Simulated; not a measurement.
# Cu8La8Mg4, PBE: a self-consistent calculation at fixed positions

Program: an electronic-structure code (development build), plane waves with its own PAW datasets. The cell is strained, with displaced atoms. It was generated, and needn't be a real material.

## Input

Lengths are in Å, energies in eV and positions fractional. Keys for the starting density, mixing and convergence are left out.

```yaml
crystal:
  lattice:
    - [7.961578, -0.03298, -0.141202]
    - [-0.03298, 7.966023, -0.077913]
    - [-0.141297, -0.077965, 7.976739]
  atoms:
    - { symbol: Cu, position: [0.384987, 0.892687, 0.998784] }
    - { symbol: Cu, position: [0.398799, 0.867298, 0.501729] }
    - { symbol: Cu, position: [0.142367, 0.391671, 0.013766] }
    - { symbol: Cu, position: [0.13025, 0.368661, 0.506392] }
    - { symbol: Cu, position: [0.628592, 0.122588, 0.001238] }
    - { symbol: Cu, position: [0.626856, 0.113392, 0.492428] }
    - { symbol: Cu, position: [0.887758, 0.626163, 0.00461] }
    - { symbol: Cu, position: [0.876797, 0.602258, 0.495583] }
    - { symbol: La, position: [0.178541, 0.680281, 0.250726] }
    - { symbol: La, position: [0.166753, 0.679461, 0.754916] }
    - { symbol: La, position: [0.338853, 0.175649, 0.252531] }
    - { symbol: La, position: [0.328849, 0.152401, 0.751148] }
    - { symbol: La, position: [0.811974, 0.321079, 0.242996] }
    - { symbol: La, position: [0.833655, 0.320942, 0.760198] }
    - { symbol: La, position: [0.66138, 0.822148, 0.254651] }
    - { symbol: La, position: [0.66831, 0.844247, 0.740801] }
    - { symbol: Mg, position: [0.004922, 0.012745, 0.010933] }
    - { symbol: Mg, position: [0.989245, 0.010996, 0.497826] }
    - { symbol: Mg, position: [0.510488, 0.504303, 0.006346] }
    - { symbol: Mg, position: [0.510278, 0.503441, 0.50038] }
kpoints:
  mp_grid: { grid: [3, 3, 3], shift: [0.0, 0.0, 0.0] }
magnetization:
  spin_polarized: false
scf:
  occupations: { method: gaussian, width: 0.0754 }
  lower_state_search: "off"
hamiltonian:
  pseudopotentials: { kind: paw }
  xc: pbe
basis:
  ecutwfc: 420
```

## Result

- Free energy: -110700.8908 eV per cell, -5535.0445 eV per atom (its zero depends on the PAW datasets)
- Energy extrapolated to zero smearing: -110700.8703 eV per cell
- Valence electrons: 280
- k-points at the start of the run: 14
- Spin: not polarised

Electrons near each atom are the smooth valence density's integral over a sphere (radii in Å: Cu 1.40, La 1.40, Mg 1.40). The spheres may overlap, only waves up to 11 Å⁻¹ are summed, and the values aren't ionic charges.

| Atom | Electrons |
|---|---|
| Cu 1 | 18.49 |
| Cu 2 | 18.51 |
| Cu 3 | 18.40 |
| Cu 4 | 18.37 |
| Cu 5 | 18.51 |
| Cu 6 | 18.50 |
| Cu 7 | 18.39 |
| Cu 8 | 18.38 |
| La 9 | 8.21 |
| La 10 | 8.21 |
| La 11 | 8.24 |
| La 12 | 8.23 |
| La 13 | 8.23 |
| La 14 | 8.23 |
| La 15 | 8.25 |
| La 16 | 8.24 |
| Mg 17 | 8.87 |
| Mg 18 | 8.84 |
| Mg 19 | 8.87 |
| Mg 20 | 8.86 |

Long-wave Fourier components of the smooth valence density, as its integral over the cell times exp(-iG·r), in electrons:

| h k l | d, Å | Re | Im |
|---|---|---|---|
| 0 0 1 | 7.972 | 0.30 | -3.71 |
| 0 1 0 | 7.965 | 2.27 | -1.43 |
| 1 0 0 | 7.958 | -4.84 | 2.09 |
| 1 0 -1 | 5.735 | 0.55 | -4.66 |
| 0 1 -1 | 5.691 | 1.14 | -2.61 |
| 1 -1 0 | 5.654 | -53.3 | 5.26 |
| 1 1 0 | 5.605 | -52.1 | 0.41 |
| 0 1 1 | 5.580 | -0.30 | 2.39 |
| 1 0 1 | 5.534 | 2.94 | -2.54 |
| 1 1 -1 | 4.671 | -0.44 | 6.65 |
| 1 -1 -1 | 4.637 | -0.78 | -5.00 |
| 1 -1 1 | 4.588 | -1.96 | -7.51 |
| 1 1 1 | 4.503 | 3.26 | 5.70 |
| 0 0 2 | 3.986 | 114 | -3.92 |

This state isn't known to be the ground state.
